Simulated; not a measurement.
# Ni4S8Cu4, a composed functional: a self-consistent calculation at fixed positions

Program: an electronic-structure code (development build), plane waves with its own PAW datasets. The cell is a known structure type with other elements put in, at an estimated volume. It was generated, and needn't be a real material.

## Input

Lengths are in Å, energies in eV and positions fractional. Keys for the starting density, mixing and convergence are left out.

```yaml
crystal:
  lattice:
    - [6.040494, 0.0, 0.0]
    - [0.0, 6.664452, 0.0]
    - [-0.956837, 0.0, 6.251516]
  atoms:
    - { symbol: Ni, position: [0.80782, 0.05306, 0.19776] }
    - { symbol: Ni, position: [0.19218, 0.55306, 0.30224] }
    - { symbol: Ni, position: [0.19218, 0.94694, 0.80224] }
    - { symbol: Ni, position: [0.80782, 0.44694, 0.69776] }
    - { symbol: S, position: [0.4113, 0.616, 0.7197] }
    - { symbol: S, position: [0.5887, 0.116, 0.7803] }
    - { symbol: S, position: [0.5887, 0.384, 0.2803] }
    - { symbol: S, position: [0.4113, 0.884, 0.2197] }
    - { symbol: Cu, position: [0.41293, 0.15529, 0.43545] }
    - { symbol: Cu, position: [0.58707, 0.65529, 0.06455] }
    - { symbol: Cu, position: [0.58707, 0.84471, 0.56455] }
    - { symbol: Cu, position: [0.41293, 0.34471, 0.93545] }
    - { symbol: S, position: [0.0856, 0.228, 0.5014] }
    - { symbol: S, position: [0.9144, 0.728, 0.9986] }
    - { symbol: S, position: [0.9144, 0.772, 0.4986] }
    - { symbol: S, position: [0.0856, 0.272, 0.0014] }
kpoints:
  mp_grid: { grid: [3, 3, 3], shift: [0.0, 0.5, 0.0] }
magnetization:
  spin_polarized: false
scf:
  occupations: { method: gaussian, width: 0.0717 }
  lower_state_search: "off"
hamiltonian:
  pseudopotentials: { kind: paw }
  xc: { exchange: rpw86, correlation: lda }
basis:
  ecutwfc: 420
```

## Result

- Free energy: -57792.2890 eV per cell, -3612.0181 eV per atom (its zero depends on the PAW datasets)
- Energy extrapolated to zero smearing: -57792.2747 eV per cell
- Valence electrons: 196
- k-points at the start of the run: 10
- Spin: not polarised

Electrons near each atom are the smooth valence density's integral over a sphere (radii in Å: Ni 1.38, S 1.32, Cu 1.40). The spheres may overlap, only waves up to 11 Å⁻¹ are summed, and the values aren't ionic charges.

| Atom | Electrons |
|---|---|
| Ni 1 | 17.17 |
| Ni 2 | 17.17 |
| Ni 3 | 17.17 |
| Ni 4 | 17.17 |
| S 5 | 5.50 |
| S 6 | 5.50 |
| S 7 | 5.50 |
| S 8 | 5.50 |
| Cu 9 | 19.15 |
| Cu 10 | 19.15 |
| Cu 11 | 19.15 |
| Cu 12 | 19.15 |
| S 13 | 5.31 |
| S 14 | 5.31 |
| S 15 | 5.31 |
| S 16 | 5.31 |

Long-wave Fourier components of the smooth valence density, as its integral over the cell times exp(-iG·r), in electrons:

| h k l | d, Å | Re | Im |
|---|---|---|---|
| 1 0 0 | 5.971 | -36.2 | 0.00 |
| 0 1 1 | 4.559 | -15.2 | 0.00 |
| 0 1 -1 | 4.559 | -15.2 | 0.00 |
| 1 1 0 | 4.447 | -12.0 | 0.00 |
| 1 -1 0 | 4.447 | 12.0 | 0.00 |
| 1 1 -1 | 3.834 | -5.96 | 0.00 |
| 1 -1 -1 | 3.834 | -5.96 | 0.00 |
| 1 1 1 | 3.445 | 66.3 | 0.00 |
| 1 -1 1 | 3.445 | 66.3 | 0.00 |
| 0 2 0 | 3.332 | 11.7 | 0.00 |
| 0 0 2 | 3.126 | -2.31 | 0.00 |
| 2 0 0 | 2.986 | -4.22 | 0.00 |
| 1 0 -2 | 2.959 | -82.7 | 0.00 |
| 0 2 1 | 2.941 | -42.6 | 0.00 |

This state isn't known to be the ground state.
